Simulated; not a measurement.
# NiCa2N2, PBE0: a self-consistent calculation at fixed positions

Program: an electronic-structure code (development build), plane waves with its own PAW datasets. The cell is strained, with displaced atoms. It was generated, and needn't be a real material.

## Input

Lengths are in Å, energies in eV and positions fractional. Keys for the starting density, mixing and convergence are left out.

```yaml
crystal:
  lattice:
    - [-0.050812, 3.534627, 0.010039]
    - [3.604446, -0.050812, 0.023971]
    - [1.7359, 1.724772, -6.05323]
  atoms:
    - { symbol: Ni, position: [0.008464, 0.021289, 0.993966], spin: 2.0 }
    - { symbol: Ca, position: [0.362094, 0.35165, 0.292135], spin: 0.0 }
    - { symbol: Ca, position: [0.681698, 0.594744, 0.699343], spin: 0.0 }
    - { symbol: "N", position: [0.124833, 0.117198, 0.716624], spin: 0.0 }
    - { symbol: "N", position: [0.803278, 0.823383, 0.316405], spin: 0.0 }
kpoints:
  mp_grid: { grid: [5, 5, 3], shift: [0, 0, 0] }
magnetization:
  spin_polarized: true
scf:
  occupations: { method: cold, width: 0.1309 }
hamiltonian:
  pseudopotentials: { kind: paw }
  xc: pbe0
basis:
  ecutwfc: 420
```

## Result

- Free energy: -10244.3728 eV per cell, -2048.8746 eV per atom (its zero depends on the PAW datasets)
- Energy extrapolated to zero smearing: -10244.3728 eV per cell
- Valence electrons: 48
- k-points at the start of the run: 38
- Spin: collinear
- Total spin moment of the cell: about 2.0 μB

Electrons near each atom are the smooth valence density's integral over a sphere (radii in Å: Ni 1.38, Ca 1.40, N 1.02). The spheres may overlap, only waves up to 11 Å⁻¹ are summed, and the values aren't ionic charges. The spin moments are the program's own, from other spheres that don't overlap.

| Atom | Electrons | Spin moment, μB |
|---|---|---|
| Ni 1 | 18.24 | 1.21 |
| Ca 2 | 8.58 | 0.00 |
| Ca 3 | 8.61 | 0.01 |
| N 4 | 4.95 | 0.30 |
| N 5 | 4.77 | 0.26 |

Long-wave Fourier components of the smooth valence density, as its integral over the cell times exp(-iG·r), in electrons:

| h k l | d, Å | Re | Im |
|---|---|---|---|
| 0 0 1 | 6.070 | 8.85 | 0.76 |
| 0 1 0 | 3.467 | 9.96 | -2.55 |
| 0 1 1 | 3.442 | 13.2 | -2.15 |
| 1 0 0 | 3.398 | 11.7 | 1.11 |
| 1 0 1 | 3.387 | 11.1 | 1.27 |
| 0 0 2 | 3.035 | -1.69 | 1.81 |
| 0 1 -1 | 2.709 | 15.8 | -2.67 |
| 0 1 2 | 2.673 | 16.6 | 1.61 |
| 1 0 -1 | 2.670 | 16.6 | -4.75 |
| 1 0 2 | 2.654 | 16.2 | -0.58 |
| 1 -1 0 | 2.560 | 27.2 | -1.59 |
| 1 1 1 | 2.488 | 26.8 | 0.52 |
| 1 -1 1 | 2.363 | 9.93 | 1.63 |
| 1 -1 -1 | 2.354 | 5.33 | 1.63 |

This state isn't known to be the ground state.
